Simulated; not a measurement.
# Ba2F2Cu2Ge2, PBE with spin-orbit coupling: a self-consistent calculation at fixed positions

Program: an electronic-structure code (development build), plane waves with its own PAW datasets. The cell is a known structure type with other elements put in, at an estimated volume. It was generated, and needn't be a real material.

## Input

Lengths are in Å, energies in eV and positions fractional. Keys for the starting density, mixing and convergence are left out.

```yaml
crystal:
  lattice:
    - [4.18083164, 0.0, 0.0]
    - [0.0, 4.18083164, 0.0]
    - [0.0, 0.0, 9.21152467]
  atoms:
    - { symbol: Ba, position: [0.75, 0.75, 0.35079] }
    - { symbol: Ba, position: [0.25, 0.25, 0.64921] }
    - { symbol: F, position: [0.25, 0.75, 0.5] }
    - { symbol: F, position: [0.75, 0.25, 0.5] }
    - { symbol: Cu, position: [0.25, 0.75, 0.0], spin: 1, spin_axis: [0.0, 0.0, 1.0] }
    - { symbol: Cu, position: [0.75, 0.25, 0.0], spin: 1, spin_axis: [0.0, 0.0, 1.0] }
    - { symbol: Ge, position: [0.25, 0.25, 0.16604] }
    - { symbol: Ge, position: [0.75, 0.75, 0.83396] }
kpoints:
  mp_grid: { grid: [4, 4, 2], shift: [0.5, 0.5, 0.0] }
magnetization:
  noncollinear: true
  spin_orbit: true
scf:
  occupations: { method: fermi_dirac }
hamiltonian:
  pseudopotentials: { kind: paw_fr }
  xc: pbe
basis:
  ecutwfc: 420
```

## Result

- Free energy: -35372.8047 eV per cell, -4421.6006 eV per atom (its zero depends on the PAW datasets)
- Energy extrapolated to zero smearing: -35372.7400 eV per cell
- Valence electrons: 100
- k-points at the start of the run: 6
- Spin: spinor wavefunctions, with every site's spin moment under 0.01 μB

Electrons near each atom are the smooth valence density's integral over a sphere (radii in Å: Ba 1.40, F 0.96, Cu 1.40, Ge 1.40). The spheres may overlap, only waves up to 11 Å⁻¹ are summed, and the values aren't ionic charges.

| Atom | Electrons |
|---|---|
| Ba 1 | 7.42 |
| Ba 2 | 7.42 |
| F 3 | 6.75 |
| F 4 | 6.75 |
| Cu 5 | 18.46 |
| Cu 6 | 18.46 |
| Ge 7 | 12.91 |
| Ge 8 | 12.91 |

Long-wave Fourier components of the smooth valence density, as its integral over the cell times exp(-iG·r), in electrons:

| h k l | d, Å | Re | Im |
|---|---|---|---|
| 0 0 1 | 9.211 | 26.3 | 0.00 |
| 0 0 2 | 4.606 | 31.0 | 0.00 |
| 0 1 1 | 3.807 | -10.8 | 0.00 |
| 0 1 -1 | 3.807 | 10.8 | 0.00 |
| 1 0 1 | 3.807 | -10.8 | 0.00 |
| 1 0 -1 | 3.807 | 10.8 | 0.00 |
| 0 1 2 | 3.096 | -24.0 | 0.00 |
| 0 1 -2 | 3.096 | 24.0 | 0.00 |
| 1 0 2 | 3.096 | -24.0 | 0.00 |
| 1 0 -2 | 3.096 | 24.0 | 0.00 |
| 0 0 3 | 3.071 | 5.32 | 0.00 |
| 1 1 0 | 2.956 | 14.0 | 0.00 |
| 1 -1 0 | 2.956 | -14.0 | 0.00 |
| 1 1 1 | 2.815 | 11.8 | 0.00 |

This state isn't known to be the ground state.
